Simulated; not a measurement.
# Mg4P2H7Re, a composed functional: a self-consistent calculation at fixed positions

Program: an electronic-structure code (development build), plane waves with its own PAW datasets. The cell is a crystal's, with a point defect. It was generated, and needn't be a real material.

## Input

Lengths are in Å, energies in eV and positions fractional. Keys for the starting density, mixing and convergence are left out.

```yaml
crystal:
  lattice:
    - [-0.135199, 4.201346, 4.042791]
    - [3.962036, -0.12538, 4.032971]
    - [3.857427, 4.086918, -0.020771]
  atoms:
    - { symbol: Mg, position: [0.969471, 0.974533, 0.034244] }
    - { symbol: Mg, position: [0.494377, 0.973713, 0.00388] }
    - { symbol: Mg, position: [0.014521, 0.980271, 0.509785] }
    - { symbol: Mg, position: [0.007838, 0.503729, 0.019818] }
    - { symbol: P, position: [0.669341, 0.564243, 0.613996] }
    - { symbol: P, position: [0.387931, 0.372095, 0.34778] }
    - { symbol: H, position: [0.714431, 0.74986, 0.283591] }
    - { symbol: H, position: [0.248467, 0.741886, 0.208926] }
    - { symbol: H, position: [0.728604, 0.742735, 0.811233] }
    - { symbol: H, position: [0.748026, 0.283876, 0.25393] }
    - { symbol: H, position: [0.734617, 0.266716, 0.749614] }
    - { symbol: H, position: [0.235309, 0.256858, 0.713381] }
    - { symbol: H, position: [0.245192, 0.754103, 0.723009] }
    - { symbol: Re, position: [0.211704, 0.255148, 0.280418] }
kpoints:
  mp_grid: { grid: [4, 4, 4], shift: [0.0, 0.0, 0.5] }
magnetization:
  spin_polarized: false
scf:
  occupations: { method: fermi_dirac }
  lower_state_search: "off"
hamiltonian:
  pseudopotentials: { kind: paw }
  xc: { exchange: { rpw86: 0.82, rpbe: 0.18 }, correlation: pbesol }
basis:
  ecutwfc: 420
```

## Result

- Free energy: -20313.8720 eV per cell, -1450.9909 eV per atom (its zero depends on the PAW datasets)
- Energy extrapolated to zero smearing: -20313.8141 eV per cell
- Valence electrons: 72
- k-points at the start of the run: 32
- Spin: not polarised

Electrons near each atom are the smooth valence density's integral over a sphere (radii in Å: Mg 1.40, P 1.39, H 0.66, Re 1.40). The spheres may overlap, only waves up to 11 Å⁻¹ are summed, and the values aren't ionic charges.

| Atom | Electrons |
|---|---|
| Mg 1 | 9.16 |
| Mg 2 | 9.67 |
| Mg 3 | 10.36 |
| Mg 4 | 10.26 |
| P 5 | 4.69 |
| P 6 | 6.92 |
| H 7 | 0.73 |
| H 8 | 0.70 |
| H 9 | 0.71 |
| H 10 | 0.69 |
| H 11 | 0.79 |
| H 12 | 0.67 |
| H 13 | 0.67 |
| Re 14 | 15.50 |

Long-wave Fourier components of the smooth valence density, as its integral over the cell times exp(-iG·r), in electrons:

| h k l | d, Å | Re | Im |
|---|---|---|---|
| 1 0 0 | 4.803 | 15.0 | -10.0 |
| 0 1 0 | 4.786 | 10.4 | -8.12 |
| 0 0 1 | 4.628 | 10.0 | -13.8 |
| 1 1 1 | 4.596 | -12.4 | 13.3 |
| 1 0 1 | 4.201 | -11.3 | -0.59 |
| 1 1 0 | 4.048 | -9.78 | -0.72 |
| 0 1 1 | 3.972 | -9.09 | 4.45 |
| 1 -1 0 | 2.975 | 10.6 | 0.78 |
| 0 1 -1 | 2.920 | 10.5 | 3.80 |
| 2 1 1 | 2.911 | 3.91 | 7.67 |
| 1 0 -1 | 2.846 | 9.24 | 5.59 |
| 1 2 1 | 2.824 | 4.30 | -3.62 |
| 1 1 2 | 2.805 | 4.34 | -2.94 |
| 1 -1 1 | 2.554 | -13.2 | -3.36 |

This state isn't known to be the ground state.
